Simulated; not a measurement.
# MgO, PBE: a self-consistent calculation at fixed positions

Program: an electronic-structure code (development build), plane waves with its own PAW datasets. The cell matches entry 9000497 of the Crystallography Open Database, at 1.043 times its volume per atom.

## Input

Lengths are in Å, energies in eV and positions fractional. Keys for the starting density, mixing and convergence are left out.

```yaml
crystal:
  lattice:
    - [0.0, 2.15870943, 2.15870943]
    - [2.15870943, 0.0, 2.15870943]
    - [2.15870943, 2.15870943, 0.0]
  atoms:
    - { symbol: Mg, position: [0.0, 0.0, 0.0] }
    - { symbol: O, position: [0.5, 0.5, 0.5] }
kpoints:
  mp_grid: { grid: [7, 7, 7], shift: [0.0, 0.0, 0.0] }
magnetization:
  spin_polarized: false
scf:
  occupations: { method: fermi_dirac }
hamiltonian:
  pseudopotentials: { kind: paw }
  xc: pbe
basis:
  ecutwfc: 420
```

## Result

- Free energy: -2494.1218 eV per cell, -1247.0609 eV per atom (its zero depends on the PAW datasets)
- Energy extrapolated to zero smearing: -2494.1218 eV per cell
- Valence electrons: 16
- k-points at the start of the run: 20
- Spin: not polarised

Electrons near each atom are the smooth valence density's integral over a sphere (radii in Å: Mg 1.40, O 0.95). The spheres may overlap, only waves up to 11 Å⁻¹ are summed, and the values aren't ionic charges.

| Atom | Electrons |
|---|---|
| Mg 1 | 9.48 |
| O 2 | 5.76 |

Long-wave Fourier components of the smooth valence density, as its integral over the cell times exp(-iG·r), in electrons:

| h k l | d, Å | Re | Im |
|---|---|---|---|
| 0 0 1 | 2.493 | 2.57 | 0.00 |
| 0 1 0 | 2.493 | 2.57 | 0.00 |
| 1 0 0 | 2.493 | 2.57 | 0.00 |
| 1 1 1 | 2.493 | 2.57 | 0.00 |
| 0 1 1 | 2.159 | 9.42 | 0.00 |
| 1 0 1 | 2.159 | 9.42 | 0.00 |
| 1 1 0 | 2.159 | 9.42 | 0.00 |
| 1 2 1 | 1.526 | 6.49 | 0.00 |
| 2 1 1 | 1.526 | 6.49 | 0.00 |
| 0 1 -1 | 1.526 | 6.49 | 0.00 |
| 1 0 -1 | 1.526 | 6.49 | 0.00 |
| 1 1 2 | 1.526 | 6.49 | 0.00 |
| 1 -1 0 | 1.526 | 6.49 | 0.00 |
| 0 1 2 | 1.302 | 2.66 | 0.00 |

This state isn't known to be the ground state.
